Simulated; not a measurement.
# Cd3Si, r2SCAN: a self-consistent calculation at fixed positions

Program: an electronic-structure code (development build), plane waves with its own PAW datasets. The cell is a known structure type with other elements put in, then strained and with its atoms displaced. It was generated, and needn't be a real material.

## Input

Lengths are in Å, energies in eV and positions fractional. Keys for the starting density, mixing and convergence are left out.

```yaml
crystal:
  lattice:
    - [0.013039, 3.286813, 3.346093]
    - [3.351775, -0.067708, 3.42684]
    - [3.35413, 3.369915, -0.070064]
  atoms:
    - { symbol: Cd, position: [0.471275, 0.495005, 0.547586] }
    - { symbol: Cd, position: [0.28148, 0.270635, 0.252353] }
    - { symbol: Cd, position: [0.789261, 0.784334, 0.709916] }
    - { symbol: Si, position: [0.989469, 0.066875, 0.050576] }
kpoints:
  mp_grid: { grid: [5, 5, 5], shift: [0.0, 0.0, 0.5] }
magnetization:
  spin_polarized: false
scf:
  occupations: { method: fermi_dirac, width: 0.0868 }
  lower_state_search: "off"
hamiltonian:
  pseudopotentials: { kind: paw }
  xc: r2scan
basis:
  ecutwfc: 500
```

## Result

- Free energy: -25441.6398 eV per cell, -6360.4099 eV per atom (its zero depends on the PAW datasets)
- Energy extrapolated to zero smearing: -25441.6247 eV per cell
- Valence electrons: 64
- k-points at the start of the run: 63
- Spin: not polarised

Electrons near each atom are the smooth valence density's integral over a sphere (radii in Å: Cd 1.40, Si 1.40). The spheres may overlap, only waves up to 11 Å⁻¹ are summed, and the values aren't ionic charges.

| Atom | Electrons |
|---|---|
| Cd 1 | 18.89 |
| Cd 2 | 18.86 |
| Cd 3 | 18.87 |
| Si 4 | 3.13 |

Long-wave Fourier components of the smooth valence density, as its integral over the cell times exp(-iG·r), in electrons:

| h k l | d, Å | Re | Im |
|---|---|---|---|
| 0 0 1 | 3.957 | -17.3 | 3.52 |
| 0 1 0 | 3.953 | -12.6 | -1.50 |
| 1 1 1 | 3.851 | -12.0 | -0.35 |
| 1 0 0 | 3.831 | -12.6 | -2.83 |
| 1 1 0 | 3.419 | -11.2 | 13.8 |
| 1 0 1 | 3.360 | -12.8 | 0.91 |
| 0 1 1 | 3.346 | -13.7 | -3.23 |
| 0 1 -1 | 2.451 | 32.9 | -2.81 |
| 1 2 1 | 2.396 | 31.6 | -10.7 |
| 1 0 -1 | 2.388 | 31.1 | -2.11 |
| 1 1 2 | 2.377 | 32.1 | -7.88 |
| 1 -1 0 | 2.365 | 33.4 | 0.68 |
| 2 1 1 | 2.345 | 30.4 | -9.64 |
| 1 2 0 | 2.081 | -11.1 | -1.22 |

This state isn't known to be the ground state.
